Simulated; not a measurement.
# Co, a composed functional: a self-consistent calculation at fixed positions

Program: an electronic-structure code (development build), plane waves with its own PAW datasets. The system is an isolated atom, molecule or cluster in a periodic box.

## Input

Lengths are in Å, energies in eV and positions fractional. Keys for the starting density, mixing and convergence are left out.

```yaml
crystal:
  lattice:
    - [9.418939, 0.0, 0.0]
    - [0.0, 11.833912, 0.0]
    - [0.0, 0.0, 9.053707]
  atoms:
    - { symbol: Co, position: [0.834688, 0.034862, 0.849149] }
kpoints:
  mp_grid: { grid: [1, 1, 1], shift: [0.0, 0.0, 0.0] }
magnetization:
  spin_polarized: false
scf:
  occupations: { method: fermi_dirac }
  lower_state_search: "off"
hamiltonian:
  pseudopotentials: { kind: paw }
  xc: { exchange: r2scan, correlation: pbesol }
basis:
  ecutwfc: 500
```

## Result

- Free energy: -5127.9133 eV per cell, -5127.9133 eV per atom (its zero depends on the PAW datasets)
- Energy extrapolated to zero smearing: -5127.5903 eV per cell
- Valence electrons: 17
- k-points at the start of the run: 1
- Spin: not polarised

Electrons near each atom are the smooth valence density's integral over a sphere (radii in Å: Co 1.39). The spheres may overlap, only waves up to 11 Å⁻¹ are summed, and the values aren't ionic charges.

| Atom | Electrons |
|---|---|
| Co 1 | 15.78 |

Long-wave Fourier components of the smooth valence density, as its integral over the cell times exp(-iG·r), in electrons:

| h k l | d, Å | Re | Im |
|---|---|---|---|
| 0 1 0 | 11.834 | 16.2 | -3.60 |
| 1 0 0 | 9.419 | 8.29 | 14.1 |
| 0 0 1 | 9.054 | 9.51 | 13.2 |
| 1 1 0 | 7.370 | 10.9 | 11.7 |
| 1 -1 0 | 7.370 | 4.92 | 15.2 |
| 0 1 1 | 7.191 | 11.9 | 10.6 |
| 0 1 -1 | 7.191 | 6.26 | -14.6 |
| 1 0 1 | 6.527 | -6.35 | 14.4 |
| 1 0 -1 | 6.527 | 15.7 | 1.43 |
| 0 2 0 | 5.917 | 14.0 | -6.57 |
| 1 1 1 | 5.715 | -3.01 | 15.1 |
| 1 1 -1 | 5.715 | 15.3 | -1.97 |
| 1 -1 1 | 5.715 | -9.13 | 12.4 |
| 1 -1 -1 | 5.715 | 14.7 | 4.69 |

A later search on this cell and these settings reached a state 283 meV per atom lower, so the state above isn't the ground state.
